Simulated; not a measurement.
# O6H6Gd2, PBE: a self-consistent calculation at fixed positions

Program: an electronic-structure code (development build), plane waves with its own PAW datasets. The cell is strained, with displaced atoms. It was generated, and needn't be a real material.

## Input

Lengths are in Å, energies in eV and positions fractional. Keys for the starting density, mixing and convergence are left out.

```yaml
crystal:
  lattice:
    - [3.205696, 5.719262, -0.087321]
    - [-3.090768, 5.652909, -0.08949]
    - [0.001245, -0.058565, 3.67059]
  atoms:
    - { symbol: O, position: [0.387688, 0.927301, 0.246919] }
    - { symbol: O, position: [0.078955, 0.310921, 0.785596] }
    - { symbol: O, position: [0.684269, 0.401242, 0.24311] }
    - { symbol: O, position: [0.606979, 0.080674, 0.753655] }
    - { symbol: O, position: [0.915969, 0.691322, 0.259655] }
    - { symbol: O, position: [0.305748, 0.598606, 0.76007] }
    - { symbol: H, position: [0.248432, 0.881228, 0.256624] }
    - { symbol: H, position: [0.138039, 0.125482, 0.752579] }
    - { symbol: H, position: [0.876187, 0.253874, 0.233414] }
    - { symbol: H, position: [0.735182, 0.131575, 0.747925] }
    - { symbol: H, position: [0.859795, 0.862853, 0.258757] }
    - { symbol: H, position: [0.122165, 0.739957, 0.756438] }
    - { symbol: Gd, position: [0.338143, 0.31786, 0.240919] }
    - { symbol: Gd, position: [0.657449, 0.672614, 0.751167] }
kpoints:
  mp_grid: { grid: [3, 4, 5], shift: [0.5, 0.0, 0.5] }
magnetization:
  spin_polarized: false
scf:
  occupations: { method: fermi_dirac }
  lower_state_search: "off"
hamiltonian:
  pseudopotentials: { kind: paw }
  xc: pbe
basis:
  ecutwfc: 420
```

## Result

- Free energy: -22159.1458 eV per cell, -1582.7961 eV per atom (its zero depends on the PAW datasets)
- Energy extrapolated to zero smearing: -22158.3470 eV per cell
- Valence electrons: 78
- k-points at the start of the run: 31
- Spin: not polarised

Electrons near each atom are the smooth valence density's integral over a sphere (radii in Å: O 0.95, H 0.66, Gd 1.40). The spheres may overlap, only waves up to 11 Å⁻¹ are summed, and the values aren't ionic charges.

| Atom | Electrons |
|---|---|
| O 1 | 5.73 |
| O 2 | 5.75 |
| O 3 | 5.70 |
| O 4 | 5.77 |
| O 5 | 5.82 |
| O 6 | 5.73 |
| H 7 | 0.77 |
| H 8 | 0.88 |
| H 9 | 0.78 |
| H 10 | 0.86 |
| H 11 | 1.08 |
| H 12 | 0.86 |
| Gd 13 | 15.72 |
| Gd 14 | 15.68 |

Long-wave Fourier components of the smooth valence density, as its integral over the cell times exp(-iG·r), in electrons:

| h k l | d, Å | Re | Im |
|---|---|---|---|
| 1 1 0 | 5.683 | -17.3 | -0.36 |
| 1 0 0 | 5.556 | -17.0 | -0.33 |
| 0 1 0 | 5.460 | -14.4 | -0.60 |
| 0 0 1 | 3.669 | 2.37 | -0.10 |
| 2 1 0 | 3.276 | 11.3 | 1.06 |
| 1 2 0 | 3.217 | 9.73 | 1.15 |
| 1 -1 0 | 3.148 | 11.1 | -0.87 |
| 1 1 -1 | 3.128 | -10.8 | -1.26 |
| 1 0 -1 | 3.082 | 10.4 | -0.98 |
| 0 1 -1 | 3.068 | 10.5 | -1.01 |
| 1 0 1 | 3.042 | -10.3 | -1.33 |
| 1 1 1 | 3.039 | 9.39 | 0.49 |
| 0 1 1 | 3.023 | -12.0 | -2.41 |
| 2 2 0 | 2.841 | -11.1 | -0.54 |

This state isn't known to be the ground state.
